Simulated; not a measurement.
# Pd2Ag2Se4, a composed functional: a self-consistent calculation at fixed positions

Program: an electronic-structure code (development build), plane waves with its own PAW datasets. The cell is a known structure type with other elements put in, at an estimated volume. It was generated, and needn't be a real material.

## Input

Lengths are in Å, energies in eV and positions fractional. Keys for the starting density, mixing and convergence are left out.

```yaml
crystal:
  lattice:
    - [0.0, 5.77936054, 0.0]
    - [5.77936054, 0.0, 0.0]
    - [2.88968027, 2.88968027, -5.50691635]
  atoms:
    - { symbol: Pd, position: [0.5, 0.5, 0.0] }
    - { symbol: Pd, position: [0.25, 0.75, 0.5] }
    - { symbol: Ag, position: [0.0, 0.0, 0.0] }
    - { symbol: Ag, position: [0.75, 0.25, 0.5] }
    - { symbol: Se, position: [0.375, 0.3889, 0.75] }
    - { symbol: Se, position: [0.6111, 0.125, 0.25] }
    - { symbol: Se, position: [0.875, 0.8611, 0.75] }
    - { symbol: Se, position: [0.1389, 0.625, 0.25] }
kpoints:
  mp_grid: { grid: [4, 4, 3], shift: [0.0, 0.0, 0.0] }
magnetization:
  spin_polarized: false
scf:
  occupations: { method: fermi_dirac }
  lower_state_search: "off"
hamiltonian:
  pseudopotentials: { kind: paw }
  xc: { exchange: b88, correlation: lyp }
basis:
  ecutwfc: 420
```

## Result

- Free energy: -51107.4720 eV per cell, -6388.4340 eV per atom (its zero depends on the PAW datasets)
- Energy extrapolated to zero smearing: -51107.3742 eV per cell
- Valence electrons: 138
- k-points at the start of the run: 17
- Spin: not polarised

Electrons near each atom are the smooth valence density's integral over a sphere (radii in Å: Pd 1.40, Ag 1.40, Se 1.40). The spheres may overlap, only waves up to 11 Å⁻¹ are summed, and the values aren't ionic charges.

| Atom | Electrons |
|---|---|
| Pd 1 | 17.41 |
| Pd 2 | 17.41 |
| Ag 3 | 18.21 |
| Ag 4 | 18.21 |
| Se 5 | 15.16 |
| Se 6 | 15.16 |
| Se 7 | 15.16 |
| Se 8 | 15.16 |

Long-wave Fourier components of the smooth valence density, as its integral over the cell times exp(-iG·r), in electrons:

| h k l | d, Å | Re | Im |
|---|---|---|---|
| 0 1 0 | 5.118 | -0.71 | 0.71 |
| 0 1 1 | 5.118 | -0.71 | -0.71 |
| 1 0 0 | 5.118 | -0.71 | -0.71 |
| 1 0 1 | 5.118 | -0.71 | 0.71 |
| 1 1 0 | 3.282 | 51.5 | 45.6 |
| 1 1 2 | 3.282 | 51.6 | -45.6 |
| 1 -1 1 | 3.282 | 51.5 | 45.6 |
| 1 -1 -1 | 3.282 | 51.5 | -45.6 |
| 0 1 2 | 3.099 | 2.40 | -2.40 |
| 0 1 -1 | 3.099 | 2.40 | 2.40 |
| 1 0 2 | 3.099 | 2.40 | 2.40 |
| 1 0 -1 | 3.099 | 2.40 | -2.40 |
| 0 2 1 | 2.890 | 4.99 | 0.00 |
| 2 0 1 | 2.890 | 4.99 | 0.00 |

This state isn't known to be the ground state.
